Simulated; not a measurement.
# Ni3Ge3Ti3, PBE: a self-consistent calculation at fixed positions

Program: an electronic-structure code (development build), plane waves with its own PAW datasets. The cell is a known structure type with other elements put in, at an estimated volume. It was generated, and needn't be a real material.

## Input

Lengths are in Å, energies in eV and positions fractional. Keys for the starting density, mixing and convergence are left out.

```yaml
crystal:
  lattice:
    - [3.390557, 5.872616, 0.0]
    - [-3.390557, 5.872616, 0.0]
    - [0.0, 0.0, 3.159133]
  atoms:
    - { symbol: Ni, position: [0.0, 0.0, 0.5] }
    - { symbol: Ni, position: [0.3333, 0.3334, 0.0] }
    - { symbol: Ni, position: [0.6667, 0.6666, 0.0] }
    - { symbol: Ge, position: [0.273, 0.727, 0.0] }
    - { symbol: Ge, position: [0.727, 0.0, 0.0] }
    - { symbol: Ge, position: [0.0, 0.273, 0.0] }
    - { symbol: Ti, position: [0.615, 0.385, 0.5] }
    - { symbol: Ti, position: [0.385, 0.0, 0.5] }
    - { symbol: Ti, position: [0.0, 0.615, 0.5] }
kpoints:
  mp_grid: { grid: [3, 3, 6], shift: [0.0, 0.0, 0.5] }
magnetization:
  spin_polarized: false
scf:
  occupations: { method: fermi_dirac }
  lower_state_search: "off"
hamiltonian:
  pseudopotentials: { kind: paw }
  xc: pbe
basis:
  ecutwfc: 420
```

## Result

- Free energy: -37907.8788 eV per cell, -4211.9865 eV per atom (its zero depends on the PAW datasets)
- Energy extrapolated to zero smearing: -37907.7401 eV per cell
- Valence electrons: 132
- k-points at the start of the run: 12
- Spin: not polarised

Electrons near each atom are the smooth valence density's integral over a sphere (radii in Å: Ni 1.38, Ge 1.40, Ti 1.40). The spheres may overlap, only waves up to 11 Å⁻¹ are summed, and the values aren't ionic charges.

| Atom | Electrons |
|---|---|
| Ni 1 | 18.16 |
| Ni 2 | 17.91 |
| Ni 3 | 17.91 |
| Ge 4 | 13.28 |
| Ge 5 | 13.27 |
| Ge 6 | 13.28 |
| Ti 7 | 10.98 |
| Ti 8 | 10.98 |
| Ti 9 | 10.98 |

Long-wave Fourier components of the smooth valence density, as the integral over the cell of the density times exp(-iG·r), in electrons:

| h k l | d, Å | Re | Im |
|---|---|---|---|
| 0 1 0 | 5.873 | 3.68 | 0.00 |
| 1 0 0 | 5.873 | 3.70 | 0.00 |
| 1 1 0 | 5.873 | 3.70 | 0.00 |
| 1 -1 0 | 3.391 | 19.4 | 4.86 |
| 1 2 0 | 3.391 | 19.4 | 4.86 |
| 2 1 0 | 3.391 | 19.4 | -4.86 |
| 0 0 1 | 3.159 | 21.1 | 0.00 |
| 0 2 0 | 2.936 | 0.16 | 0.00 |
| 2 0 0 | 2.936 | 0.13 | 0.00 |
| 2 2 0 | 2.936 | 0.13 | 0.00 |
| 0 1 1 | 2.782 | -16.2 | 0.00 |
| 0 1 -1 | 2.782 | -16.2 | 0.00 |
| 1 0 1 | 2.782 | -16.2 | 0.00 |
| 1 0 -1 | 2.782 | -16.2 | 0.00 |

This state isn't known to be the ground state. Spin polarisation was switched off, and a magnetic state may lie much lower.
